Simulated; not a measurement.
# Tb4Ge8Ir4, PBE: a self-consistent calculation at fixed positions

Program: an electronic-structure code (development build), plane waves with its own PAW datasets. The cell is a known structure type with other elements put in, then strained and with its atoms displaced. It was generated, and needn't be a real material.

## Input

Lengths are in Å, energies in eV and positions fractional. Keys for the starting density, mixing and convergence are left out.

```yaml
crystal:
  lattice:
    - [-0.058673, -0.199604, 9.007582]
    - [4.230661, -0.038927, -0.028231]
    - [2.071363, 8.232015, -4.698767]
  atoms:
    - { symbol: Tb, position: [0.244396, 0.99114, 0.999313] }
    - { symbol: Tb, position: [0.740344, 0.00352, 0.001682] }
    - { symbol: Ge, position: [0.085737, 0.436846, 0.156611] }
    - { symbol: Ge, position: [0.910272, 0.581576, 0.825278] }
    - { symbol: Ge, position: [0.576892, 0.422327, 0.153828] }
    - { symbol: Ge, position: [0.434563, 0.559736, 0.846981] }
    - { symbol: Tb, position: [0.720875, 0.782915, 0.438524] }
    - { symbol: Tb, position: [0.279314, 0.228267, 0.567135] }
    - { symbol: Ge, position: [0.625097, 0.218969, 0.581943] }
    - { symbol: Ge, position: [0.050015, 0.804397, 0.417278] }
    - { symbol: Ge, position: [0.359782, 0.801995, 0.410403] }
    - { symbol: Ge, position: [0.960084, 0.20308, 0.591807] }
    - { symbol: Ir, position: [0.381202, 0.361232, 0.293232] }
    - { symbol: Ir, position: [0.088823, 0.643154, 0.712382] }
    - { symbol: Ir, position: [0.618923, 0.649567, 0.70587] }
    - { symbol: Ir, position: [0.911203, 0.354418, 0.282466] }
kpoints:
  mp_grid: { grid: [3, 5, 3], shift: [0.0, 0.5, 0.0] }
magnetization:
  spin_polarized: false
scf:
  occupations: { method: fermi_dirac }
  lower_state_search: "off"
hamiltonian:
  pseudopotentials: { kind: paw }
  xc: pbe
basis:
  ecutwfc: 420
```

## Result

- Free energy: -121866.3118 eV per cell, -7616.6445 eV per atom (its zero depends on the PAW datasets)
- Energy extrapolated to zero smearing: -121864.6572 eV per cell
- Valence electrons: 256
- k-points at the start of the run: 23
- Spin: not polarised

Electrons near each atom are the smooth valence density's integral over a sphere (radii in Å: Tb 1.40, Ge 1.40, Ir 1.40). The spheres may overlap, only waves up to 11 Å⁻¹ are summed, and the values aren't ionic charges.

| Atom | Electrons |
|---|---|
| Tb 1 | 16.76 |
| Tb 2 | 16.78 |
| Ge 3 | 13.25 |
| Ge 4 | 13.36 |
| Ge 5 | 13.00 |
| Ge 6 | 13.03 |
| Tb 7 | 17.02 |
| Tb 8 | 17.03 |
| Ge 9 | 13.38 |
| Ge 10 | 13.29 |
| Ge 11 | 13.31 |
| Ge 12 | 13.33 |
| Ir 13 | 16.30 |
| Ir 14 | 16.27 |
| Ir 15 | 16.31 |
| Ir 16 | 16.18 |

Long-wave Fourier components of the smooth valence density, as its integral over the cell times exp(-iG·r), in electrons:

| h k l | d, Å | Re | Im |
|---|---|---|---|
| 0 0 1 | 8.145 | -29.4 | 1.14 |
| 1 0 -1 | 8.030 | 4.11 | 0.50 |
| 1 0 0 | 7.733 | 3.01 | -0.51 |
| 1 0 -2 | 4.744 | -10.1 | 1.12 |
| 1 0 1 | 4.560 | -9.05 | 1.57 |
| 2 0 -1 | 4.500 | -25.6 | -4.60 |
| 0 1 0 | 4.113 | -25.9 | 0.17 |
| 0 1 1 | 4.076 | -23.0 | -1.41 |
| 0 0 2 | 4.072 | 5.50 | -3.02 |
| 2 0 -2 | 4.015 | -2.14 | -4.79 |
| 2 0 0 | 3.867 | -0.53 | -4.73 |
| 1 -1 -1 | 3.849 | -12.9 | -2.52 |
| 1 1 0 | 3.808 | -6.89 | 1.61 |
| 1 1 -1 | 3.498 | 5.91 | 2.29 |

This state isn't known to be the ground state.
